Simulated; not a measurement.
# BaAlGeH, r2SCAN: a self-consistent calculation at fixed positions

Program: an electronic-structure code (development build), plane waves with its own PAW datasets. The cell is a known structure type with other elements put in, at an estimated volume, with no exact symmetry. It was generated, and needn't be a real material.

## Input

Lengths are in Å, energies in eV and positions fractional. Keys for the starting density, mixing and convergence are left out.

```yaml
crystal:
  lattice:
    - [2.09505914, 3.85994171, -0.0315865]
    - [-2.17097441, 3.90377194, 0.12115158]
    - [-0.1833653, 0.06207939, 5.35755405]
  atoms:
    - { symbol: Ba, position: [0.999223, 0.053896, 0.998943] }
    - { symbol: Al, position: [0.65277, 0.690396, 0.526126] }
    - { symbol: Ge, position: [0.345661, 0.325954, 0.449294] }
    - { symbol: H, position: [0.703188, 0.653922, 0.87591] }
kpoints:
  mp_grid: { grid: [5, 5, 4], shift: [0.0, 0.0, 0.0] }
magnetization:
  spin_polarized: false
scf:
  occupations: { method: fermi_dirac, width: 0.1316 }
  lower_state_search: "off"
hamiltonian:
  pseudopotentials: { kind: paw }
  xc: r2scan
basis:
  ecutwfc: 500
```

## Result

- Free energy: -10825.8944 eV per cell, -2706.4736 eV per atom (its zero depends on the PAW datasets)
- Energy extrapolated to zero smearing: -10825.8906 eV per cell
- Valence electrons: 28
- k-points at the start of the run: 51
- Spin: not polarised

Electrons near each atom are the smooth valence density's integral over a sphere (radii in Å: Ba 1.40, Al 1.40, Ge 1.40, H 0.66). The spheres may overlap, only waves up to 11 Å⁻¹ are summed, and the values aren't ionic charges.

| Atom | Electrons |
|---|---|
| Ba 1 | 7.38 |
| Al 2 | 2.09 |
| Ge 3 | 13.07 |
| H 4 | 0.68 |

Long-wave Fourier components of the smooth valence density, as its integral over the cell times exp(-iG·r), in electrons:

| h k l | d, Å | Re | Im |
|---|---|---|---|
| 0 0 1 | 5.347 | -6.03 | -2.88 |
| 1 1 0 | 3.881 | -1.70 | 6.63 |
| 0 1 0 | 3.763 | -1.39 | -9.75 |
| 1 0 0 | 3.704 | -2.24 | -7.38 |
| 0 1 1 | 3.188 | 4.51 | 8.30 |
| 1 1 1 | 3.174 | 11.4 | -8.49 |
| 1 0 -1 | 3.118 | 12.4 | 6.33 |
| 1 1 -1 | 3.108 | 4.57 | -10.6 |
| 0 1 -1 | 2.978 | 10.4 | 6.01 |
| 1 0 1 | 2.976 | 5.55 | 9.25 |
| 0 0 2 | 2.673 | 10.1 | 6.02 |
| 0 1 2 | 2.258 | 2.37 | -8.69 |
| 1 2 0 | 2.230 | 9.59 | -0.87 |
| 1 1 2 | 2.224 | -5.11 | 2.46 |

This state isn't known to be the ground state.
